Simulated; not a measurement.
# O6CoReSr2, r2SCAN: a self-consistent calculation at fixed positions

Program: an electronic-structure code (development build), plane waves with its own PAW datasets. The cell is disordered. It was generated, and needn't be a real material.

## Input

Lengths are in Å, energies in eV and positions fractional. Keys for the starting density, mixing and convergence are left out.

```yaml
crystal:
  lattice:
    - [4.352413, -0.25056, -0.944794]
    - [-0.545232, 5.637495, 0.744887]
    - [0.884797, -0.869922, 4.887029]
  atoms:
    - { symbol: O, position: [0.889484, 0.891172, 0.933812] }
    - { symbol: O, position: [0.689213, 0.214867, 0.099181] }
    - { symbol: O, position: [0.390434, 0.147752, 0.319602] }
    - { symbol: O, position: [0.836289, 0.657441, 0.121387] }
    - { symbol: Co, position: [0.093104, 0.922946, 0.536637] }
    - { symbol: Re, position: [0.63422, 0.093812, 0.683614] }
    - { symbol: Sr, position: [0.34828, 0.7098, 0.96755] }
    - { symbol: Sr, position: [0.054722, 0.428037, 0.435245] }
    - { symbol: O, position: [0.263906, 0.245383, 0.861835] }
    - { symbol: O, position: [0.562523, 0.456365, 0.634336] }
kpoints:
  mp_grid: { grid: [4, 3, 4], shift: [0.5, 0.0, 0.0] }
magnetization:
  spin_polarized: false
scf:
  occupations: { method: gaussian, width: 0.0288 }
  lower_state_search: "off"
hamiltonian:
  pseudopotentials: { kind: paw }
  xc: r2scan
basis:
  ecutwfc: 500
```

## Result

- Free energy: -26521.5031 eV per cell, -2652.1503 eV per atom (its zero depends on the PAW datasets)
- Energy extrapolated to zero smearing: -26521.5015 eV per cell
- Valence electrons: 88
- k-points at the start of the run: 24
- Spin: not polarised

Electrons near each atom are the smooth valence density's integral over a sphere (radii in Å: O 0.95, Co 1.39, Re 1.40, Sr 1.40). The spheres may overlap, only waves up to 11 Å⁻¹ are summed, and the values aren't ionic charges.

| Atom | Electrons |
|---|---|
| O 1 | 5.56 |
| O 2 | 5.48 |
| O 3 | 5.54 |
| O 4 | 5.54 |
| Co 5 | 16.62 |
| Re 6 | 13.59 |
| Sr 7 | 8.28 |
| Sr 8 | 8.30 |
| O 9 | 5.48 |
| O 10 | 5.60 |

Long-wave Fourier components of the smooth valence density, as its integral over the cell times exp(-iG·r), in electrons:

| h k l | d, Å | Re | Im |
|---|---|---|---|
| 0 1 0 | 5.611 | 15.5 | -4.40 |
| 0 0 1 | 5.030 | -8.16 | 11.4 |
| 1 0 0 | 4.388 | 2.63 | -1.31 |
| 0 1 -1 | 3.874 | -8.81 | -3.57 |
| 1 -1 0 | 3.801 | 0.46 | -14.8 |
| 0 1 1 | 3.628 | -6.05 | 13.4 |
| 1 0 -1 | 3.367 | -7.52 | 13.2 |
| 1 0 1 | 3.250 | -8.36 | 2.88 |
| 1 1 0 | 3.192 | 7.15 | 12.2 |
| 1 -1 1 | 3.053 | -3.82 | 13.8 |
| 1 -1 -1 | 3.012 | 3.05 | 6.67 |
| 0 2 0 | 2.805 | 2.51 | 0.74 |
| 1 1 -1 | 2.776 | -1.37 | -6.40 |
| 1 1 1 | 2.621 | -12.1 | 11.3 |

This state isn't known to be the ground state.
